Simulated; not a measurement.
# O3PrCr, PBE: a self-consistent calculation at fixed positions

Program: an electronic-structure code (development build), plane waves with its own PAW datasets. The cell is strained, with displaced atoms. It was generated, and needn't be a real material.

## Input

Lengths are in Å, energies in eV and positions fractional. Keys for the starting density, mixing and convergence are left out.

```yaml
crystal:
  lattice:
    - [3.706771, 0.008831, -0.037865]
    - [0.008831, 3.786519, -0.025304]
    - [-0.037865, -0.025304, 3.766703]
  atoms:
    - { symbol: O, position: [0.511419, 0.527226, 0.966005] }
    - { symbol: O, position: [0.970111, 0.518172, 0.492144] }
    - { symbol: O, position: [0.504468, 0.997224, 0.49324] }
    - { symbol: Pr, position: [0.012183, 0.98901, 0.015041] }
    - { symbol: Cr, position: [0.536267, 0.493945, 0.511126] }
kpoints:
  mp_grid: { grid: [5, 5, 5], shift: [0.5, 0.5, 0.5] }
magnetization:
  spin_polarized: false
scf:
  occupations: { method: fermi_dirac }
  lower_state_search: "off"
hamiltonian:
  pseudopotentials: { kind: paw }
  xc: pbe
basis:
  ecutwfc: 420
```

## Result

- Free energy: -12017.9369 eV per cell, -2403.5874 eV per atom (its zero depends on the PAW datasets)
- Energy extrapolated to zero smearing: -12017.7153 eV per cell
- Valence electrons: 45
- k-points at the start of the run: 63
- Spin: not polarised

Electrons near each atom are the smooth valence density's integral over a sphere (radii in Å: O 0.95, Pr 1.40, Cr 1.40). The spheres may overlap, only waves up to 11 Å⁻¹ are summed, and the values aren't ionic charges.

| Atom | Electrons |
|---|---|
| O 1 | 5.82 |
| O 2 | 5.89 |
| O 3 | 5.78 |
| Pr 4 | 10.46 |
| Cr 5 | 15.94 |

Long-wave Fourier components of the smooth valence density, as the integral over the cell of the density times exp(-iG·r), in electrons:

| h k l | d, Å | Re | Im |
|---|---|---|---|
| 0 1 0 | 3.786 | -8.09 | 1.64 |
| 0 0 1 | 3.766 | -8.33 | 0.63 |
| 1 0 0 | 3.706 | -8.09 | 3.25 |
| 0 1 -1 | 2.688 | 9.40 | 2.73 |
| 1 0 -1 | 2.669 | 9.29 | -0.97 |
| 1 1 0 | 2.655 | 8.87 | -2.91 |
| 0 1 1 | 2.652 | 9.11 | -1.08 |
| 1 -1 0 | 2.643 | 8.90 | -3.57 |
| 1 0 1 | 2.615 | 8.66 | -4.76 |
| 1 1 -1 | 2.194 | 5.83 | -0.46 |
| 1 -1 -1 | 2.168 | 5.99 | 1.43 |
| 1 -1 1 | 2.158 | 5.90 | 3.88 |
| 1 1 1 | 2.146 | 6.07 | 1.98 |
| 0 2 0 | 1.893 | 16.3 | -0.72 |

This state isn't known to be the ground state. Spin polarisation was switched off, and a magnetic state may lie much lower.
